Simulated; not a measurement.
# Cl6GeRb2, PBE: a self-consistent calculation at fixed positions

Program: an electronic-structure code (development build), plane waves with its own PAW datasets. The cell is a known structure type with other elements put in, at an estimated volume. It was generated, and needn't be a real material.

## Input

Lengths are in Å, energies in eV and positions fractional. Keys for the starting density, mixing and convergence are left out.

```yaml
crystal:
  lattice:
    - [0.0, 5.091805, 5.091805]
    - [5.091805, 0.0, 5.091805]
    - [5.091805, 5.091805, 0.0]
  atoms:
    - { symbol: Cl, position: [0.74535, 0.25465, 0.25465] }
    - { symbol: Cl, position: [0.25465, 0.74535, 0.25465] }
    - { symbol: Cl, position: [0.25465, 0.74535, 0.74535] }
    - { symbol: Cl, position: [0.74535, 0.25465, 0.74535] }
    - { symbol: Cl, position: [0.25465, 0.25465, 0.74535] }
    - { symbol: Cl, position: [0.74535, 0.74535, 0.25465] }
    - { symbol: Ge, position: [0.5, 0.5, 0.5] }
    - { symbol: Rb, position: [0.25, 0.25, 0.25] }
    - { symbol: Rb, position: [0.75, 0.75, 0.75] }
kpoints:
  mp_grid: { grid: [3, 3, 3], shift: [0.0, 0.0, 0.0] }
magnetization:
  spin_polarized: false
scf:
  occupations: { method: fermi_dirac, width: 0.0366 }
  lower_state_search: "off"
hamiltonian:
  pseudopotentials: { kind: paw }
  xc: pbe
basis:
  ecutwfc: 420
```

## Result

- Free energy: -17318.4548 eV per cell, -1924.2728 eV per atom (its zero depends on the PAW datasets)
- Energy extrapolated to zero smearing: -17318.4548 eV per cell
- Valence electrons: 74
- k-points at the start of the run: 4
- Spin: not polarised

Electrons near each atom are the smooth valence density's integral over a sphere (radii in Å: Cl 1.28, Ge 1.40, Rb 1.40). The spheres may overlap, only waves up to 11 Å⁻¹ are summed, and the values aren't ionic charges.

| Atom | Electrons |
|---|---|
| Cl 1 | 6.15 |
| Cl 2 | 6.15 |
| Cl 3 | 6.15 |
| Cl 4 | 6.15 |
| Cl 5 | 6.15 |
| Cl 6 | 6.15 |
| Ge 7 | 12.56 |
| Rb 8 | 7.44 |
| Rb 9 | 7.44 |

Long-wave Fourier components of the smooth valence density, as its integral over the cell times exp(-iG·r), in electrons:

| h k l | d, Å | Re | Im |
|---|---|---|---|
| 0 0 1 | 5.880 | -13.3 | 0.00 |
| 0 1 0 | 5.880 | -13.3 | 0.00 |
| 1 0 0 | 5.880 | -13.3 | 0.00 |
| 1 1 1 | 5.880 | -13.3 | 0.00 |
| 0 1 1 | 5.092 | 9.75 | 0.00 |
| 1 0 1 | 5.092 | 9.75 | 0.00 |
| 1 1 0 | 5.092 | 9.75 | 0.00 |
| 0 1 -1 | 3.600 | 11.7 | 0.00 |
| 1 0 -1 | 3.600 | 11.7 | 0.00 |
| 1 1 2 | 3.600 | 11.7 | 0.00 |
| 1 2 1 | 3.600 | 11.7 | 0.00 |
| 1 -1 0 | 3.600 | 11.7 | 0.00 |
| 2 1 1 | 3.600 | 11.7 | 0.00 |
| 0 1 2 | 3.071 | -9.36 | 0.00 |

This state isn't known to be the ground state.
